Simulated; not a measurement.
# Zn8Sb8, LDA: a self-consistent calculation at fixed positions

Program: an electronic-structure code (development build), plane waves with its own PAW datasets. The cell is strained, with displaced atoms. It was generated, and needn't be a real material.

## Input

Lengths are in Å, energies in eV and positions fractional. Keys for the starting density, mixing and convergence are left out.

```yaml
crystal:
  lattice:
    - [6.16283, -0.018126, 0.028073]
    - [-0.022566, 7.738263, -0.130164]
    - [0.036638, -0.136453, 8.072135]
  atoms:
    - { symbol: Zn, position: [0.453857, 0.133113, 0.932502] }
    - { symbol: Zn, position: [0.009231, 0.882169, 0.366912] }
    - { symbol: Zn, position: [0.957793, 0.364899, 0.161789] }
    - { symbol: Zn, position: [0.544544, 0.592913, 0.657386] }
    - { symbol: Zn, position: [0.542363, 0.898293, 0.128704] }
    - { symbol: Zn, position: [0.967012, 0.06319, 0.686365] }
    - { symbol: Zn, position: [0.105081, 0.652942, 0.879786] }
    - { symbol: Zn, position: [0.440036, 0.393446, 0.371836] }
    - { symbol: Sb, position: [0.080356, 0.04572, 0.127726] }
    - { symbol: Sb, position: [0.345402, 0.926053, 0.634146] }
    - { symbol: Sb, position: [0.595129, 0.443647, 0.874872] }
    - { symbol: Sb, position: [0.840274, 0.614118, 0.383837] }
    - { symbol: Sb, position: [0.874458, 0.942495, 0.892471] }
    - { symbol: Sb, position: [0.632283, 0.076763, 0.409811] }
    - { symbol: Sb, position: [0.350647, 0.58594, 0.081195] }
    - { symbol: Sb, position: [0.156731, 0.381922, 0.56919] }
kpoints:
  mp_grid: { grid: [3, 3, 3], shift: [0.5, 0.0, 0.0] }
magnetization:
  spin_polarized: false
scf:
  occupations: { method: cold, width: 0.1715 }
  lower_state_search: "off"
hamiltonian:
  pseudopotentials: { kind: paw }
  xc: lda
basis:
  ecutwfc: 420
```

## Result

- Free energy: -76648.7206 eV per cell, -4790.5450 eV per atom (its zero depends on the PAW datasets)
- Energy extrapolated to zero smearing: -76648.7208 eV per cell
- Valence electrons: 216
- k-points at the start of the run: 14
- Spin: not polarised

Electrons near each atom are the smooth valence density's integral over a sphere (radii in Å: Zn 1.40, Sb 1.40). The spheres may overlap, only waves up to 11 Å⁻¹ are summed, and the values aren't ionic charges.

| Atom | Electrons |
|---|---|
| Zn 1 | 11.19 |
| Zn 2 | 11.57 |
| Zn 3 | 11.10 |
| Zn 4 | 11.52 |
| Zn 5 | 11.24 |
| Zn 6 | 11.85 |
| Zn 7 | 11.32 |
| Zn 8 | 11.31 |
| Sb 9 | 13.45 |
| Sb 10 | 13.15 |
| Sb 11 | 13.52 |
| Sb 12 | 13.21 |
| Sb 13 | 13.77 |
| Sb 14 | 13.16 |
| Sb 15 | 13.43 |
| Sb 16 | 13.13 |

Long-wave Fourier components of the smooth valence density, as its integral over the cell times exp(-iG·r), in electrons:

| h k l | d, Å | Re | Im |
|---|---|---|---|
| 0 0 1 | 8.069 | 4.74 | -0.82 |
| 0 1 0 | 7.735 | 8.39 | 4.37 |
| 1 0 0 | 6.163 | -0.73 | -4.67 |
| 0 1 -1 | 5.680 | 7.03 | 2.98 |
| 0 1 1 | 5.492 | 1.42 | 4.48 |
| 1 0 1 | 4.919 | 4.10 | -11.2 |
| 1 0 -1 | 4.877 | -8.66 | 3.75 |
| 1 -1 0 | 4.833 | 18.5 | 2.80 |
| 1 1 0 | 4.807 | 15.6 | 11.5 |
| 1 -1 1 | 4.198 | -2.71 | 11.8 |
| 1 1 -1 | 4.155 | 12.5 | -13.1 |
| 1 1 1 | 4.104 | 17.3 | 16.7 |
| 1 -1 -1 | 4.096 | -7.43 | -2.47 |
| 0 0 2 | 4.034 | 9.61 | 5.05 |

This state isn't known to be the ground state.
